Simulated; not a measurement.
# F6Cr2K2, r2SCAN: a self-consistent calculation at fixed positions

Program: an electronic-structure code (development build), plane waves with its own PAW datasets. The cell is a slab in vacuum. It was generated, and needn't be a real material.

## Input

Lengths are in Å, energies in eV and positions fractional. Keys for the starting density, mixing and convergence are left out.

```yaml
crystal:
  lattice:
    - [5.846325, 0.0, 0.0]
    - [-2.689043, 5.298805, 0.0]
    - [0.0, 0.0, 20.44988882]
  atoms:
    - { symbol: F, position: [0.614211, 0.450259, 0.56362633] }
    - { symbol: F, position: [0.886546, 0.133496, 0.46120874] }
    - { symbol: Cr, position: [0.760642, 0.305634, 0.51610329], spin: 3.0 }
    - { symbol: Cr, position: [0.002406, 0.945174, 0.41565018], spin: 3.0 }
    - { symbol: K, position: [0.105301, 0.968321, 0.58434982] }
    - { symbol: K, position: [0.436829, 0.646336, 0.4552943] }
    - { symbol: F, position: [0.037892, 0.431424, 0.57212617] }
    - { symbol: F, position: [0.581215, 0.935588, 0.57769791] }
    - { symbol: F, position: [0.441345, 0.164799, 0.46337994] }
    - { symbol: F, position: [0.913899, 0.633138, 0.45173988] }
kpoints:
  mp_grid: { grid: [4, 4, 1], shift: [0.5, 0.5, 0.0] }
magnetization:
  spin_polarized: true
scf:
  occupations: { method: gaussian, width: 0.0104 }
hamiltonian:
  pseudopotentials: { kind: paw }
  xc: r2scan
efield:
  axis: 3
  dipole_correction: true
basis:
  ecutwfc: 500
```

## Result

- Free energy: -14715.8788 eV per cell, -1471.5879 eV per atom (its zero depends on the PAW datasets)
- Energy extrapolated to zero smearing: -14715.8788 eV per cell
- Valence electrons: 88
- k-points at the start of the run: 8
- Spin: collinear
- Total spin moment of the cell: about 8.0 μB

Electrons near each atom are the smooth valence density's integral over a sphere (radii in Å: F 0.96, Cr 1.40, K 1.40). The spheres may overlap, only waves up to 11 Å⁻¹ are summed, and the values aren't ionic charges. The spin moments are the program's own, from other spheres that don't overlap.

| Atom | Electrons | Spin moment, μB |
|---|---|---|
| F 1 | 6.78 | 0.05 |
| F 2 | 6.85 | 0.05 |
| Cr 3 | 14.20 | 2.29 |
| Cr 4 | 13.67 | 3.04 |
| K 5 | 7.78 | 0.00 |
| K 6 | 7.81 | 0.02 |
| F 7 | 6.74 | 0.04 |
| F 8 | 6.65 | -0.03 |
| F 9 | 6.73 | 0.03 |
| F 10 | 6.78 | 0.03 |

Long-wave Fourier components of the smooth valence density, as its integral over the cell times exp(-iG·r), in electrons:

| h k l | d, Å | Re | Im |
|---|---|---|---|
| 0 0 1 | 20.450 | -80.9 | 0.19 |
| 0 0 2 | 10.225 | 61.6 | 0.07 |
| 0 0 3 | 6.817 | -35.6 | -1.19 |
| 0 1 0 | 5.299 | 7.05 | -7.86 |
| 1 0 0 | 5.213 | 11.7 | 15.9 |
| 0 1 1 | 5.129 | -1.37 | 4.29 |
| 0 1 -1 | 5.129 | -8.75 | 12.7 |
| 0 0 4 | 5.112 | 9.47 | 3.36 |
| 1 0 1 | 5.052 | -10.5 | -20.3 |
| 1 0 -1 | 5.052 | -8.78 | -10.9 |
| 1 -1 0 | 5.022 | -1.84 | -8.51 |
| 1 -1 1 | 4.877 | 1.94 | 0.56 |
| 1 -1 -1 | 4.877 | 4.42 | 14.9 |
| 0 1 2 | 4.705 | -6.69 | -2.66 |

This state isn't known to be the ground state.
